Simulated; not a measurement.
# Ce2Pt2Si4, PBE: a self-consistent calculation at fixed positions

Program: an electronic-structure code (development build), plane waves with its own PAW datasets. The cell is strained, with displaced atoms. It was generated, and needn't be a real material.

## Input

Lengths are in Å, energies in eV and positions fractional. Keys for the starting density, mixing and convergence are left out.

```yaml
crystal:
  lattice:
    - [4.301072, -0.129851, 0.010298]
    - [2.403666, -8.254902, 0.019923]
    - [-0.010178, 0.00749, -4.220395]
  atoms:
    - { symbol: Ce, position: [0.045206, 0.76431, 0.737925] }
    - { symbol: Ce, position: [0.781562, 0.20531, 0.351332] }
    - { symbol: Pt, position: [0.35462, 0.386189, 0.757266] }
    - { symbol: Pt, position: [0.741189, 0.634702, 0.289047] }
    - { symbol: Si, position: [0.754433, 0.497458, 0.749073] }
    - { symbol: Si, position: [0.262307, 0.488562, 0.222119] }
    - { symbol: Si, position: [0.502434, 0.045927, 0.704056] }
    - { symbol: Si, position: [0.428883, 0.921911, 0.250877] }
kpoints:
  mp_grid: { grid: [5, 3, 4], shift: [0.0, 0.5, 0.0] }
magnetization:
  spin_polarized: false
scf:
  occupations: { method: fermi_dirac }
  lower_state_search: "off"
hamiltonian:
  pseudopotentials: { kind: paw }
  xc: pbe
basis:
  ecutwfc: 420
```

## Result

- Free energy: -40744.0848 eV per cell, -5093.0106 eV per atom (its zero depends on the PAW datasets)
- Energy extrapolated to zero smearing: -40743.9403 eV per cell
- Valence electrons: 76
- k-points at the start of the run: 31
- Spin: not polarised

Electrons near each atom are the smooth valence density's integral over a sphere (radii in Å: Ce 1.40, Pt 1.40, Si 1.40). The spheres may overlap, only waves up to 11 Å⁻¹ are summed, and the values aren't ionic charges.

| Atom | Electrons |
|---|---|
| Ce 1 | 9.47 |
| Ce 2 | 9.55 |
| Pt 3 | 17.69 |
| Pt 4 | 17.54 |
| Si 5 | 4.18 |
| Si 6 | 4.40 |
| Si 7 | 3.59 |
| Si 8 | 3.52 |

Long-wave Fourier components of the smooth valence density, as its integral over the cell times exp(-iG·r), in electrons:

| h k l | d, Å | Re | Im |
|---|---|---|---|
| 0 1 0 | 8.179 | -20.4 | 2.28 |
| 0 0 1 | 4.220 | -7.89 | 1.74 |
| 1 1 0 | 4.218 | -4.17 | 10.4 |
| 1 0 0 | 4.093 | -5.03 | 6.89 |
| 0 2 0 | 4.089 | -5.52 | -1.57 |
| 0 1 -1 | 3.756 | -8.26 | 2.77 |
| 0 1 1 | 3.745 | 7.67 | -1.72 |
| 1 2 0 | 3.479 | 16.3 | -13.1 |
| 1 -1 0 | 3.278 | 12.5 | -8.12 |
| 1 1 -1 | 2.991 | 20.4 | -2.62 |
| 1 1 1 | 2.975 | -21.6 | 6.36 |
| 1 0 -1 | 2.943 | -21.4 | -3.34 |
| 0 2 -1 | 2.942 | 24.7 | 2.91 |
| 1 0 1 | 2.933 | 20.1 | -8.13 |

This state isn't known to be the ground state.
